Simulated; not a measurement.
# CsNbO3, a composed functional: a self-consistent calculation at fixed positions

Program: an electronic-structure code (development build), plane waves with its own PAW datasets. The cell is a known structure type with other elements put in, then strained and with its atoms displaced. It was generated, and needn't be a real material.

## Input

Lengths are in Å, energies in eV and positions fractional. Keys for the starting density, mixing and convergence are left out.

```yaml
crystal:
  lattice:
    - [4.031932, 0.00045, 0.003647]
    - [0.00045, 4.027214, 0.002011]
    - [0.003926, 0.002165, 4.348689]
  atoms:
    - { symbol: Cs, position: [0.988375, 0.990223, 0.008065] }
    - { symbol: Nb, position: [0.508913, 0.478334, 0.522009] }
    - { symbol: O, position: [0.515947, 0.515555, 0.948939] }
    - { symbol: O, position: [0.497226, 0.999183, 0.476697] }
    - { symbol: O, position: [0.01172, 0.510035, 0.475802] }
kpoints:
  mp_grid: { grid: [3, 3, 3], shift: [0, 0, 0] }
magnetization:
  spin_polarized: false
scf:
  occupations: { method: fermi_dirac }
hamiltonian:
  pseudopotentials: { kind: paw }
  xc: { preset: r2scan0, exx: 0.213 }
basis:
  ecutwfc: 500
```

## Result

The hybrid ran on the mesh above. Its free energy and density were then corrected to a 5×5×4 mesh, by adding the change that an r2SCAN run showed between the two meshes.

- Free energy: -11958.2155 eV per cell, -2391.6431 eV per atom (its zero depends on the PAW datasets)
- Valence electrons: 40
- k-points at the start of the run: 14
- Spin: not polarised

Electrons near each atom are the smooth valence density's integral over a sphere (radii in Å: Cs 1.40, Nb 1.40, O 0.95). The spheres may overlap, only waves up to 11 Å⁻¹ are summed, and the values aren't ionic charges.

| Atom | Electrons |
|---|---|
| Cs 1 | 6.84 |
| Nb 2 | 11.73 |
| O 3 | 5.76 |
| O 4 | 5.79 |
| O 5 | 5.78 |

Long-wave Fourier components of the smooth valence density, as the integral over the cell of the density times exp(-iG·r), in electrons:

| h k l | d, Å | Re | Im |
|---|---|---|---|
| 0 0 1 | 4.349 | -9.09 | 1.13 |
| 1 0 0 | 4.032 | -8.77 | 0.85 |
| 0 1 0 | 4.027 | -8.69 | -0.01 |
| 1 0 1 | 2.959 | 4.77 | -1.85 |
| 0 1 1 | 2.956 | 4.97 | -1.31 |
| 1 0 -1 | 2.954 | 5.26 | 3.22 |
| 0 1 -1 | 2.953 | 4.91 | 3.65 |
| 1 1 0 | 2.850 | 4.33 | 0.52 |
| 1 -1 0 | 2.849 | 4.30 | -1.18 |
| 1 1 1 | 2.386 | 7.87 | 1.61 |
| 1 -1 1 | 2.384 | 7.92 | 3.92 |
| 1 -1 -1 | 2.382 | 7.64 | -1.99 |
| 1 1 -1 | 2.381 | 7.32 | -4.26 |
| 0 0 2 | 2.174 | 14.4 | 2.83 |

This state isn't known to be the ground state.
